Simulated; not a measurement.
# TeO2La2, PBE with spin-orbit coupling: a self-consistent calculation at fixed positions

Program: an electronic-structure code (development build), plane waves with its own PAW datasets. The cell is a known structure type with other elements put in, at an estimated volume, with no exact symmetry. It was generated, and needn't be a real material.

## Input

Lengths are in Å, energies in eV and positions fractional. Keys for the starting density, mixing and convergence are left out.

```yaml
crystal:
  lattice:
    - [-0.06765995, 4.24955967, -0.10250262]
    - [4.24280573, -0.06765995, 0.01741069]
    - [2.05992287, 2.2537374, -6.82749118]
  atoms:
    - { symbol: Te, position: [0.982013, 0.973808, 0.001031] }
    - { symbol: O, position: [0.286805, 0.766065, 0.49105] }
    - { symbol: O, position: [0.731689, 0.244769, 0.532469] }
    - { symbol: La, position: [0.352446, 0.376437, 0.298018] }
    - { symbol: La, position: [0.698637, 0.658734, 0.66579] }
kpoints:
  mp_grid: { grid: [5, 5, 3], shift: [0.5, 0.0, 0.0] }
magnetization:
  noncollinear: true
  spin_orbit: true
scf:
  occupations: { method: fermi_dirac }
hamiltonian:
  pseudopotentials: { kind: paw_fr }
  xc: pbe
basis:
  ecutwfc: 420
```

## Result

- Free energy: -20637.7527 eV per cell, -4127.5505 eV per atom (its zero depends on the PAW datasets)
- Energy extrapolated to zero smearing: -20637.7527 eV per cell
- Valence electrons: 50
- k-points at the start of the run: 38
- Spin: spinor wavefunctions, with every site's spin moment under 0.01 μB

Electrons near each atom are the smooth valence density's integral over a sphere (radii in Å: Te 1.40, O 0.95, La 1.40). The spheres may overlap, only waves up to 11 Å⁻¹ are summed, and the values aren't ionic charges.

| Atom | Electrons |
|---|---|
| Te 1 | 14.15 |
| O 2 | 5.64 |
| O 3 | 5.66 |
| La 4 | 8.10 |
| La 5 | 8.27 |

Long-wave Fourier components of the smooth valence density, as the integral over the cell of the density times exp(-iG·r), in electrons:

| h k l | d, Å | Re | Im |
|---|---|---|---|
| 0 0 1 | 6.779 | -4.12 | 0.00 |
| 1 0 1 | 4.107 | 4.72 | 1.54 |
| 0 1 0 | 4.056 | 4.84 | 2.81 |
| 0 1 1 | 4.040 | 6.91 | 1.74 |
| 1 0 0 | 3.996 | 4.40 | 2.37 |
| 0 0 2 | 3.389 | 13.4 | -3.09 |
| 1 0 2 | 3.171 | 19.2 | 1.36 |
| 0 1 -1 | 3.103 | 15.8 | -0.21 |
| 0 1 2 | 3.082 | 16.1 | 2.75 |
| 1 -1 0 | 3.049 | 8.40 | -0.68 |
| 1 0 -1 | 3.022 | 20.0 | -1.02 |
| 1 1 1 | 2.954 | 7.76 | 2.73 |
| 1 -1 1 | 2.822 | 16.0 | -1.44 |
| 1 -1 -1 | 2.740 | 12.9 | 0.65 |

This state isn't known to be the ground state.
